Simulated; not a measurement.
# O6W2, a composed functional: a self-consistent calculation at fixed positions

Program: an electronic-structure code (development build), plane waves with its own PAW datasets. The cell is strained, with displaced atoms. It was generated, and needn't be a real material.

## Input

Lengths are in Å, energies in eV and positions fractional. Keys for the starting density, mixing and convergence are left out.

```yaml
crystal:
  lattice:
    - [5.64480263, 0.00268142, 0.00546745]
    - [0.00268142, 5.643667, 0.00211149]
    - [0.00368399, 0.00142273, 3.8050531]
  atoms:
    - { symbol: O, position: [0.24972069, 0.25624207, 0.47162643] }
    - { symbol: O, position: [0.74897052, 0.735012, 0.50420526] }
    - { symbol: W, position: [0.25366423, 0.26743015, 0.95482318], spin: 1.0 }
    - { symbol: W, position: [0.74263054, 0.74311698, 0.09618822], spin: 1.0 }
    - { symbol: O, position: [0.99609558, 0.01517021, 0.98716797] }
    - { symbol: O, position: [0.5079122, 0.99468728, 0.01737575] }
    - { symbol: O, position: [0.50471231, 0.48976892, 0.97953048] }
    - { symbol: O, position: [0.99505455, 0.48805892, 0.99750136] }
kpoints:
  mp_grid: { grid: [3, 3, 5], shift: [0.0, 0.0, 0.5] }
magnetization:
  spin_polarized: true
scf:
  occupations: { method: fermi_dirac, width: 0.0132 }
hamiltonian:
  pseudopotentials: { kind: paw }
  xc: { exchange: r2scan, correlation: pbesol }
basis:
  ecutwfc: 500
```

## Result

- Free energy: -24239.1204 eV per cell, -3029.8901 eV per atom (its zero depends on the PAW datasets)
- Energy extrapolated to zero smearing: -24239.1204 eV per cell
- Valence electrons: 64
- k-points at the start of the run: 23
- Spin: collinear, with every site's spin moment under 0.01 μB

Electrons near each atom are the smooth valence density's integral over a sphere (radii in Å: O 0.95, W 1.40). The spheres may overlap, only waves up to 11 Å⁻¹ are summed, and the values aren't ionic charges.

| Atom | Electrons |
|---|---|
| O 1 | 5.85 |
| O 2 | 6.13 |
| W 3 | 12.98 |
| W 4 | 13.64 |
| O 5 | 5.65 |
| O 6 | 5.69 |
| O 7 | 5.78 |
| O 8 | 5.74 |

Long-wave Fourier components of the smooth valence density, as its integral over the cell times exp(-iG·r), in electrons:

| h k l | d, Å | Re | Im |
|---|---|---|---|
| 1 0 0 | 5.645 | -0.73 | 0.68 |
| 0 1 0 | 5.644 | -2.32 | -1.18 |
| 1 1 0 | 3.993 | -28.0 | -0.59 |
| 1 -1 0 | 3.989 | 28.1 | 1.42 |
| 0 0 1 | 3.805 | 25.7 | -2.72 |
| 1 0 1 | 3.158 | 5.05 | 0.13 |
| 0 1 1 | 3.156 | 5.05 | -2.67 |
| 0 1 -1 | 3.154 | -5.93 | -1.01 |
| 1 0 -1 | 3.152 | -5.76 | -0.90 |
| 2 0 0 | 2.822 | -4.49 | -0.64 |
| 0 2 0 | 2.822 | -4.38 | 1.13 |
| 1 1 1 | 2.757 | -3.42 | 3.93 |
| 1 -1 1 | 2.755 | 2.83 | 0.16 |
| 1 -1 -1 | 2.752 | 2.96 | 2.72 |

This state isn't known to be the ground state.
